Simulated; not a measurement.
# AuPtZn4Cu2, r2SCAN: a self-consistent calculation at fixed positions

Program: an electronic-structure code (development build), plane waves with its own PAW datasets. The cell is a crystal's, with a point defect. It was generated, and needn't be a real material.

## Input

Lengths are in Å, energies in eV and positions fractional. Keys for the starting density, mixing and convergence are left out.

```yaml
crystal:
  lattice:
    - [-2.985275, 6.057952, 3.027776]
    - [2.994569, 0.019618, 2.997833]
    - [3.019972, 3.049218, -0.005785]
  atoms:
    - { symbol: Au, position: [0.0198, 0.949326, 0.012683] }
    - { symbol: Pt, position: [0.50054, 0.483541, 0.993742] }
    - { symbol: Zn, position: [0.143417, 0.361992, 0.25115] }
    - { symbol: Zn, position: [0.646272, 0.852747, 0.251475] }
    - { symbol: Zn, position: [0.410506, 0.128102, 0.732126] }
    - { symbol: Zn, position: [0.892675, 0.686735, 0.738898] }
    - { symbol: Cu, position: [0.235708, 0.683467, 0.559508] }
    - { symbol: Cu, position: [0.724171, 0.241122, 0.527494] }
kpoints:
  mp_grid: { grid: [3, 5, 5], shift: [0.5, 0.5, 0.5] }
magnetization:
  spin_polarized: false
scf:
  occupations: { method: fermi_dirac, width: 0.0422 }
  lower_state_search: "off"
hamiltonian:
  pseudopotentials: { kind: paw }
  xc: r2scan
basis:
  ecutwfc: 500
```

## Result

- Free energy: -52266.6756 eV per cell, -6533.3344 eV per atom (its zero depends on the PAW datasets)
- Energy extrapolated to zero smearing: -52266.6700 eV per cell
- Valence electrons: 123
- k-points at the start of the run: 38
- Spin: not polarised

Electrons near each atom are the smooth valence density's integral over a sphere (radii in Å: Au 1.40, Pt 1.40, Zn 1.40, Cu 1.40). The spheres may overlap, only waves up to 11 Å⁻¹ are summed, and the values aren't ionic charges.

| Atom | Electrons |
|---|---|
| Au 1 | 18.16 |
| Pt 2 | 17.22 |
| Zn 3 | 11.65 |
| Zn 4 | 11.52 |
| Zn 5 | 11.72 |
| Zn 6 | 11.58 |
| Cu 7 | 18.61 |
| Cu 8 | 18.75 |

Long-wave Fourier components of the smooth valence density, as its integral over the cell times exp(-iG·r), in electrons:

| h k l | d, Å | Re | Im |
|---|---|---|---|
| 1 0 0 | 6.964 | -1.08 | -1.12 |
| 1 0 1 | 3.662 | 4.45 | -4.44 |
| 0 1 1 | 3.631 | 1.08 | 4.68 |
| 0 1 0 | 3.617 | -2.88 | 3.79 |
| 0 0 1 | 3.498 | -6.02 | 7.72 |
| 1 1 1 | 3.489 | -10.1 | 1.36 |
| 2 0 0 | 3.482 | -3.37 | -11.6 |
| 1 -1 0 | 3.459 | -1.08 | -3.57 |
| 2 0 1 | 3.034 | 18.3 | 4.40 |
| 1 1 0 | 3.008 | 16.9 | 20.1 |
| 1 -1 -1 | 3.005 | 17.6 | 3.67 |
| 2 1 1 | 2.777 | -0.64 | -2.15 |
| 1 0 -1 | 2.772 | 0.14 | -0.02 |
| 2 -1 0 | 2.753 | 9.63 | -1.04 |

This state isn't known to be the ground state.
